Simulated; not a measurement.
# W3Na6, PBEsol: a self-consistent calculation at fixed positions

Program: an electronic-structure code (development build), plane waves with its own PAW datasets. The cell is a known structure type with other elements put in, at an estimated volume. It was generated, and needn't be a real material.

## Input

Lengths are in Å, energies in eV and positions fractional. Keys for the starting density, mixing and convergence are left out.

```yaml
crystal:
  lattice:
    - [5.18867662, 0.0, 0.0]
    - [-2.59433781, 4.49353075, 0.0]
    - [0.0, 0.0, 7.22762413]
  atoms:
    - { symbol: W, position: [0.5, 0.5, 0.1667] }
    - { symbol: W, position: [0.0, 0.5, 0.83337] }
    - { symbol: W, position: [0.5, 0.0, 0.50003] }
    - { symbol: Na, position: [0.8382, 0.1618, 0.1667] }
    - { symbol: Na, position: [0.6764, 0.8382, 0.83337] }
    - { symbol: Na, position: [0.8382, 0.6764, 0.50003] }
    - { symbol: Na, position: [0.1618, 0.8382, 0.1667] }
    - { symbol: Na, position: [0.3236, 0.1618, 0.83337] }
    - { symbol: Na, position: [0.1618, 0.3236, 0.50003] }
kpoints:
  mp_grid: { grid: [4, 4, 3], shift: [0.0, 0.0, 0.5] }
magnetization:
  spin_polarized: false
scf:
  occupations: { method: methfessel_paxton, width: 0.0782 }
  lower_state_search: "off"
hamiltonian:
  pseudopotentials: { kind: paw }
  xc: pbesol
basis:
  ecutwfc: 420
```

## Result

- Free energy: -39606.5677 eV per cell, -4400.7297 eV per atom (its zero depends on the PAW datasets)
- Energy extrapolated to zero smearing: -39606.5682 eV per cell
- Valence electrons: 96
- k-points at the start of the run: 8
- Spin: not polarised

Electrons near each atom are the smooth valence density's integral over a sphere (radii in Å: W 1.40, Na 1.40). The spheres may overlap, only waves up to 11 Å⁻¹ are summed, and the values aren't ionic charges.

| Atom | Electrons |
|---|---|
| W 1 | 12.08 |
| W 2 | 12.08 |
| W 3 | 12.08 |
| Na 4 | 8.63 |
| Na 5 | 8.63 |
| Na 6 | 8.63 |
| Na 7 | 8.63 |
| Na 8 | 8.63 |
| Na 9 | 8.63 |

Long-wave Fourier components of the smooth valence density, as its integral over the cell times exp(-iG·r), in electrons:

| h k l | d, Å | Re | Im |
|---|---|---|---|
| 0 1 0 | 4.494 | -1.07 | 0.00 |
| 1 0 0 | 4.494 | -1.07 | 0.00 |
| 1 -1 0 | 4.494 | -1.07 | 0.00 |
| 0 1 1 | 3.816 | -4.28 | 0.00 |
| 0 1 -1 | 3.816 | -4.28 | 0.00 |
| 1 0 1 | 3.816 | 2.14 | 3.70 |
| 1 0 -1 | 3.816 | 2.14 | -3.70 |
| 1 -1 1 | 3.816 | 2.14 | -3.71 |
| 1 -1 -1 | 3.816 | 2.14 | 3.71 |
| 0 1 2 | 2.816 | 0.68 | 0.00 |
| 0 1 -2 | 2.816 | 0.68 | 0.00 |
| 1 0 2 | 2.816 | -0.34 | 0.59 |
| 1 0 -2 | 2.816 | -0.34 | -0.59 |
| 1 -1 2 | 2.816 | -0.34 | -0.59 |

This state isn't known to be the ground state.
